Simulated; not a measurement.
# Co4B4, r2SCAN +U: a self-consistent calculation at fixed positions

Program: an electronic-structure code (development build), plane waves with its own PAW datasets. The cell is strained, with displaced atoms. It was generated, and needn't be a real material.

## Input

Lengths are in Å, energies in eV and positions fractional. Keys for the starting density, mixing and convergence are left out.

```yaml
crystal:
  lattice:
    - [3.772658, 0.011376, -0.093351]
    - [0.015108, 5.07168, 0.104774]
    - [-0.07181, 0.06069, 2.930242]
  atoms:
    - { symbol: Co, position: [0.107163, 0.182162, 0.22854] }
    - { symbol: Co, position: [0.873297, 0.813035, 0.752525] }
    - { symbol: Co, position: [0.619936, 0.314994, 0.76598] }
    - { symbol: Co, position: [0.379651, 0.67327, 0.235982] }
    - { symbol: B, position: [0.626518, 0.045965, 0.220934] }
    - { symbol: B, position: [0.347925, 0.953343, 0.697545] }
    - { symbol: B, position: [0.151898, 0.438669, 0.74535] }
    - { symbol: B, position: [0.886836, 0.547343, 0.246686] }
kpoints:
  mp_grid: { grid: [5, 4, 6], shift: [0.5, 0.0, 0.5] }
magnetization:
  spin_polarized: false
scf:
  occupations: { method: fermi_dirac }
  lower_state_search: "off"
hamiltonian:
  pseudopotentials: { kind: paw }
  xc: r2scan
  hubbard:
    projectors: all-electron-ortho-atomic
    sites: [{ species: Co, l: d, u: 6.38, j: 0.41 }]
basis:
  ecutwfc: 500
```

## Result

- Free energy: -21134.3744 eV per cell, -2641.7968 eV per atom (its zero depends on the PAW datasets)
- Energy extrapolated to zero smearing: -21134.3425 eV per cell
- Valence electrons: 80
- k-points at the start of the run: 60
- Spin: not polarised

Electrons near each atom are the smooth valence density's integral over a sphere (radii in Å: Co 1.39, B 1.15). The spheres may overlap, only waves up to 11 Å⁻¹ are summed, and the values aren't ionic charges.

| Atom | Electrons |
|---|---|
| Co 1 | 18.40 |
| Co 2 | 18.21 |
| Co 3 | 18.30 |
| Co 4 | 18.22 |
| B 5 | 3.60 |
| B 6 | 3.52 |
| B 7 | 3.68 |
| B 8 | 3.59 |

Eigenvalues of the Hubbard occupation matrices (for one spin):

- Co 1 3d: 0.73 0.75 0.80 0.82 0.90
- Co 2 3d: 0.73 0.76 0.80 0.82 0.91
- Co 3 3d: 0.72 0.77 0.79 0.83 0.91
- Co 4 3d: 0.72 0.76 0.79 0.83 0.91

Long-wave Fourier components of the smooth valence density, as the integral over the cell of the density times exp(-iG·r), in electrons:

| h k l | d, Å | Re | Im |
|---|---|---|---|
| 0 1 0 | 5.068 | -0.87 | -0.48 |
| 1 0 0 | 3.769 | 0.46 | 0.76 |
| 1 1 0 | 3.035 | 12.2 | 0.41 |
| 1 -1 0 | 3.014 | 12.1 | 1.35 |
| 0 0 1 | 2.926 | 4.09 | 0.04 |
| 0 1 1 | 2.581 | -0.59 | -1.10 |
| 0 2 0 | 2.534 | -27.0 | -1.41 |
| 0 1 -1 | 2.489 | -0.14 | -2.02 |
| 1 0 -1 | 2.369 | 27.0 | 0.60 |
| 1 0 1 | 2.258 | -26.7 | -1.18 |
| 1 -1 -1 | 2.170 | -26.7 | 0.53 |
| 1 1 -1 | 2.122 | 27.3 | 0.88 |
| 1 2 0 | 2.110 | -20.4 | -2.00 |
| 1 -2 0 | 2.096 | 18.4 | -1.55 |

This state isn't known to be the ground state. Spin polarisation was switched off, and a magnetic state may lie much lower.
